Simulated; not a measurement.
# CaNi2Ge2H2, a composed functional: a self-consistent calculation at fixed positions

Program: an electronic-structure code (development build), plane waves with its own PAW datasets. The cell is a crystal's, with a point defect. It was generated, and needn't be a real material.

## Input

Lengths are in Å, energies in eV and positions fractional. Keys for the starting density, mixing and convergence are left out.

```yaml
crystal:
  lattice:
    - [3.861501, -0.026418, 0.120153]
    - [-0.026418, 4.24023, -0.015939]
    - [0.233117, -0.030925, 8.187027]
  atoms:
    - { symbol: Ca, position: [0.718833, 0.849472, 0.858915] }
    - { symbol: Ni, position: [0.770437, 0.293893, 0.481628] }
    - { symbol: Ni, position: [0.281682, 0.743698, 0.529724] }
    - { symbol: Ge, position: [0.278738, 0.290475, 0.673533] }
    - { symbol: Ge, position: [0.74115, 0.735066, 0.325188] }
    - { symbol: H, position: [0.680586, 0.286874, 0.983009] }
    - { symbol: H, position: [0.27698, 0.780483, 0.042087] }
kpoints:
  mp_grid: { grid: [3, 3, 1], shift: [0, 0, 0] }
magnetization:
  spin_polarized: false
scf:
  occupations: { method: cold, width: 0.0304 }
hamiltonian:
  pseudopotentials: { kind: paw }
  xc:
    exchange: pbe
    correlation: pbe
    exx: { coeff: 0.441, omega: 0.14 }
total_charge: -1
basis:
  ecutwfc: 420
```

## Result

The hybrid ran on the mesh above. Its free energy and density were then corrected to a 5×4×3 mesh, by adding the change that a PBE run showed between the two meshes.

- Free energy: -22107.7077 eV per cell, -3158.2440 eV per atom (its zero depends on the PAW datasets)
- Valence electrons: 77
- k-points at the start of the run: 5
- Spin: not polarised

Electrons near each atom are the smooth valence density's integral over a sphere (radii in Å: Ca 1.40, Ni 1.38, Ge 1.40, H 0.66). The spheres may overlap, only waves up to 11 Å⁻¹ are summed, and the values aren't ionic charges.

| Atom | Electrons |
|---|---|
| Ca 1 | 8.42 |
| Ni 2 | 17.75 |
| Ni 3 | 17.79 |
| Ge 4 | 13.03 |
| Ge 5 | 12.72 |
| H 6 | 0.62 |
| H 7 | 0.60 |

Long-wave Fourier components of the smooth valence density, as its integral over the cell times exp(-iG·r), in electrons:

| h k l | d, Å | Re | Im |
|---|---|---|---|
| 0 0 1 | 8.176 | -38.5 | 7.98 |
| 0 1 0 | 4.240 | -4.72 | 6.42 |
| 0 0 2 | 4.088 | 16.9 | 4.21 |
| 1 0 0 | 3.856 | -5.51 | 6.65 |
| 0 1 -1 | 3.775 | -1.67 | 1.07 |
| 0 1 1 | 3.753 | 19.3 | 4.57 |
| 1 0 1 | 3.571 | 18.6 | 0.65 |
| 1 0 -1 | 3.410 | -16.5 | 6.25 |
| 0 1 -2 | 2.953 | 8.06 | -4.90 |
| 0 1 2 | 2.933 | -14.1 | 2.33 |
| 1 0 2 | 2.892 | -28.6 | 0.78 |
| 1 -1 0 | 2.871 | -5.39 | 4.97 |
| 1 1 0 | 2.835 | 4.39 | -2.75 |
| 1 -1 1 | 2.751 | 13.4 | 2.61 |

This state isn't known to be the ground state.
